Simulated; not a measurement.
# Se8Al4Li4, r2SCAN: a self-consistent calculation at fixed positions

Program: an electronic-structure code (development build), plane waves with its own PAW datasets. The cell is disordered. It was generated, and needn't be a real material.

## Input

Lengths are in Å, energies in eV and positions fractional. Keys for the starting density, mixing and convergence are left out.

```yaml
crystal:
  lattice:
    - [6.582754, -0.249085, -0.61459]
    - [0.635486, 7.798826, 1.182467]
    - [0.948521, 0.637586, 7.816577]
  atoms:
    - { symbol: Se, position: [0.989443, 0.450441, 0.573254] }
    - { symbol: Se, position: [0.216897, 0.433126, 0.239962] }
    - { symbol: Se, position: [0.944367, 0.005751, 0.281564] }
    - { symbol: Se, position: [0.208264, 0.118715, 0.522916] }
    - { symbol: Se, position: [0.629554, 0.588485, 0.389588] }
    - { symbol: Se, position: [0.690819, 0.011312, 0.85217] }
    - { symbol: Se, position: [0.269728, 0.907888, 0.885028] }
    - { symbol: Se, position: [0.236819, 0.736167, 0.388863] }
    - { symbol: Al, position: [0.693526, 0.310364, 0.221201] }
    - { symbol: Al, position: [0.906903, 0.728427, 0.097392] }
    - { symbol: Al, position: [0.576878, 0.917848, 0.491983] }
    - { symbol: Al, position: [0.457359, 0.32811, 0.687813] }
    - { symbol: Li, position: [0.678006, 0.547681, 0.872522] }
    - { symbol: Li, position: [0.369321, 0.084769, 0.16098] }
    - { symbol: Li, position: [0.016562, 0.233092, 0.929972] }
    - { symbol: Li, position: [0.965185, 0.80577, 0.66659] }
kpoints:
  mp_grid: { grid: [3, 3, 3], shift: [0.5, 0.0, 0.0] }
magnetization:
  spin_polarized: false
scf:
  occupations: { method: gaussian, width: 0.0242 }
  lower_state_search: "off"
hamiltonian:
  pseudopotentials: { kind: paw }
  xc: r2scan
basis:
  ecutwfc: 500
```

## Result

- Free energy: -46806.7242 eV per cell, -2925.4203 eV per atom (its zero depends on the PAW datasets)
- Energy extrapolated to zero smearing: -46806.7218 eV per cell
- Valence electrons: 152
- k-points at the start of the run: 14
- Spin: not polarised

Electrons near each atom are the smooth valence density's integral over a sphere (radii in Å: Se 1.40, Al 1.40, Li 1.40). The spheres may overlap, only waves up to 11 Å⁻¹ are summed, and the values aren't ionic charges.

| Atom | Electrons |
|---|---|
| Se 1 | 14.80 |
| Se 2 | 14.76 |
| Se 3 | 14.90 |
| Se 4 | 14.76 |
| Se 5 | 14.82 |
| Se 6 | 14.82 |
| Se 7 | 14.78 |
| Se 8 | 14.79 |
| Al 9 | 1.61 |
| Al 10 | 1.56 |
| Al 11 | 1.62 |
| Al 12 | 1.58 |
| Li 13 | 2.35 |
| Li 14 | 2.39 |
| Li 15 | 2.33 |
| Li 16 | 2.40 |

Long-wave Fourier components of the smooth valence density, as the integral over the cell of the density times exp(-iG·r), in electrons:

| h k l | d, Å | Re | Im |
|---|---|---|---|
| 0 1 0 | 7.686 | 12.2 | 7.09 |
| 0 0 1 | 7.673 | -29.5 | -16.5 |
| 1 0 0 | 6.612 | 18.6 | -23.2 |
| 0 1 1 | 6.215 | 29.0 | 19.2 |
| 1 1 0 | 5.072 | 1.92 | -12.5 |
| 1 0 1 | 5.055 | -25.6 | 4.57 |
| 1 0 -1 | 4.965 | -1.91 | 17.8 |
| 1 -1 0 | 4.955 | 1.11 | 7.31 |
| 0 1 -1 | 4.883 | 18.1 | -19.6 |
| 1 1 1 | 4.607 | 12.9 | -0.13 |
| 1 -1 -1 | 4.454 | -21.8 | 29.5 |
| 1 1 -1 | 3.935 | -4.75 | 34.8 |
| 1 -1 1 | 3.922 | 1.60 | -18.9 |
| 0 2 0 | 3.843 | 40.1 | -0.24 |

This state isn't known to be the ground state.
